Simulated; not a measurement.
# IrPd3, PBE with spin-orbit coupling: a self-consistent calculation at fixed positions

Program: an electronic-structure code (development build), plane waves with its own PAW datasets. The cell is a known structure type with other elements put in, then strained and with its atoms displaced. It was generated, and needn't be a real material.

## Input

Lengths are in Å, energies in eV and positions fractional. Keys for the starting density, mixing and convergence are left out.

```yaml
crystal:
  lattice:
    - [3.987686, -0.067377, -0.006037]
    - [-0.067377, 4.03833, -0.078561]
    - [-0.006037, -0.078561, 4.14215]
  atoms:
    - { symbol: Ir, position: [0.051534, 1.2e-05, 0.966764], spin: 1, spin_axis: [-0.00146, -0.01896, 0.99982] }
    - { symbol: Pd, position: [0.011252, 0.435247, 0.50969], spin: 1, spin_axis: [-0.00146, -0.01896, 0.99982] }
    - { symbol: Pd, position: [0.465018, 0.011728, 0.426199], spin: 1, spin_axis: [-0.00146, -0.01896, 0.99982] }
    - { symbol: Pd, position: [0.521605, 0.510473, 0.021382], spin: 1, spin_axis: [-0.00146, -0.01896, 0.99982] }
kpoints:
  mp_grid: { grid: [5, 5, 4], shift: [0.5, 0.0, 0.0] }
magnetization:
  noncollinear: true
  spin_orbit: true
scf:
  occupations: { method: fermi_dirac }
hamiltonian:
  pseudopotentials: { kind: paw_fr }
  xc: pbe
basis:
  ecutwfc: 420
```

## Result

- Free energy: -32890.4694 eV per cell, -8222.6174 eV per atom (its zero depends on the PAW datasets)
- Energy extrapolated to zero smearing: -32890.3595 eV per cell
- Valence electrons: 71
- k-points at the start of the run: 100
- Spin: spinor wavefunctions, with every site's spin moment under 0.01 μB

Electrons near each atom are the smooth valence density's integral over a sphere (radii in Å: Ir 1.40, Pd 1.40). The spheres may overlap, only waves up to 11 Å⁻¹ are summed, and the values aren't ionic charges.

| Atom | Electrons |
|---|---|
| Ir 1 | 15.72 |
| Pd 2 | 17.27 |
| Pd 3 | 17.36 |
| Pd 4 | 17.25 |

Long-wave Fourier components of the smooth valence density, as its integral over the cell times exp(-iG·r), in electrons:

| h k l | d, Å | Re | Im |
|---|---|---|---|
| 0 0 1 | 4.140 | -0.40 | -4.74 |
| 0 1 0 | 4.034 | -0.44 | -5.65 |
| 1 0 0 | 3.986 | -1.78 | -6.07 |
| 0 1 -1 | 2.946 | -1.53 | 8.25 |
| 1 -1 0 | 2.884 | -0.52 | -1.89 |
| 1 0 -1 | 2.877 | -3.41 | -7.40 |
| 1 0 1 | 2.866 | -3.83 | 10.4 |
| 0 1 1 | 2.835 | -1.56 | 3.67 |
| 1 1 0 | 2.789 | -1.72 | -10.3 |
| 1 -1 1 | 2.394 | 31.4 | -1.14 |
| 1 1 -1 | 2.345 | 32.5 | -3.64 |
| 1 -1 -1 | 2.340 | 32.6 | -8.34 |
| 1 1 1 | 2.282 | 31.1 | 3.73 |
| 0 0 2 | 2.070 | 25.4 | 5.67 |

This state isn't known to be the ground state.
